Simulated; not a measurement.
# KMgF3, a composed functional: a self-consistent calculation at fixed positions

Program: an electronic-structure code (development build), plane waves with its own PAW datasets. The cell matches entry 9006363 of the Crystallography Open Database, at 1.016 times its volume per atom.

## Input

Lengths are in Å, energies in eV and positions fractional. Keys for the starting density, mixing and convergence are left out.

```yaml
crystal:
  lattice:
    - [4.007463, 0.0, 0.0]
    - [0.0, 4.007463, 0.0]
    - [0.0, 0.0, 4.007463]
  atoms:
    - { symbol: K, position: [0.5, 0.5, 0.5] }
    - { symbol: Mg, position: [0.0, 0.0, 0.0] }
    - { symbol: F, position: [0.5, 0.0, 0.0] }
    - { symbol: F, position: [0.0, 0.5, 0.0] }
    - { symbol: F, position: [0.0, 0.0, 0.5] }
kpoints:
  mp_grid: { grid: [5, 5, 5], shift: [0.5, 0.5, 0.5] }
magnetization:
  spin_polarized: false
scf:
  occupations: { method: fermi_dirac }
  lower_state_search: "off"
hamiltonian:
  pseudopotentials: { kind: paw }
  xc: { exchange: r2scan, correlation: pbe }
basis:
  ecutwfc: 500
```

## Result

- Free energy: -5907.4542 eV per cell, -1181.4908 eV per atom (its zero depends on the PAW datasets)
- Energy extrapolated to zero smearing: -5907.4542 eV per cell
- Valence electrons: 40
- k-points at the start of the run: 10
- Spin: not polarised

Electrons near each atom are the smooth valence density's integral over a sphere (radii in Å: K 1.40, Mg 1.40, F 0.96). The spheres may overlap, only waves up to 11 Å⁻¹ are summed, and the values aren't ionic charges.

| Atom | Electrons |
|---|---|
| K 1 | 7.84 |
| Mg 2 | 9.78 |
| F 3 | 6.80 |
| F 4 | 6.80 |
| F 5 | 6.80 |

Long-wave Fourier components of the smooth valence density, as its integral over the cell times exp(-iG·r), in electrons:

| h k l | d, Å | Re | Im |
|---|---|---|---|
| 0 0 1 | 4.008 | 7.84 | 0.00 |
| 0 1 0 | 4.008 | 7.84 | 0.00 |
| 1 0 0 | 4.008 | 7.84 | 0.00 |
| 0 1 1 | 2.834 | 6.30 | 0.00 |
| 0 1 -1 | 2.834 | 6.30 | 0.00 |
| 1 0 1 | 2.834 | 6.30 | 0.00 |
| 1 0 -1 | 2.834 | 6.30 | 0.00 |
| 1 1 0 | 2.834 | 6.30 | 0.00 |
| 1 -1 0 | 2.834 | 6.30 | 0.00 |
| 1 1 1 | 2.314 | -11.4 | 0.00 |
| 1 1 -1 | 2.314 | -11.4 | 0.00 |
| 1 -1 1 | 2.314 | -11.4 | 0.00 |
| 1 -1 -1 | 2.314 | -11.4 | 0.00 |
| 0 0 2 | 2.004 | 20.9 | 0.00 |

This state isn't known to be the ground state.
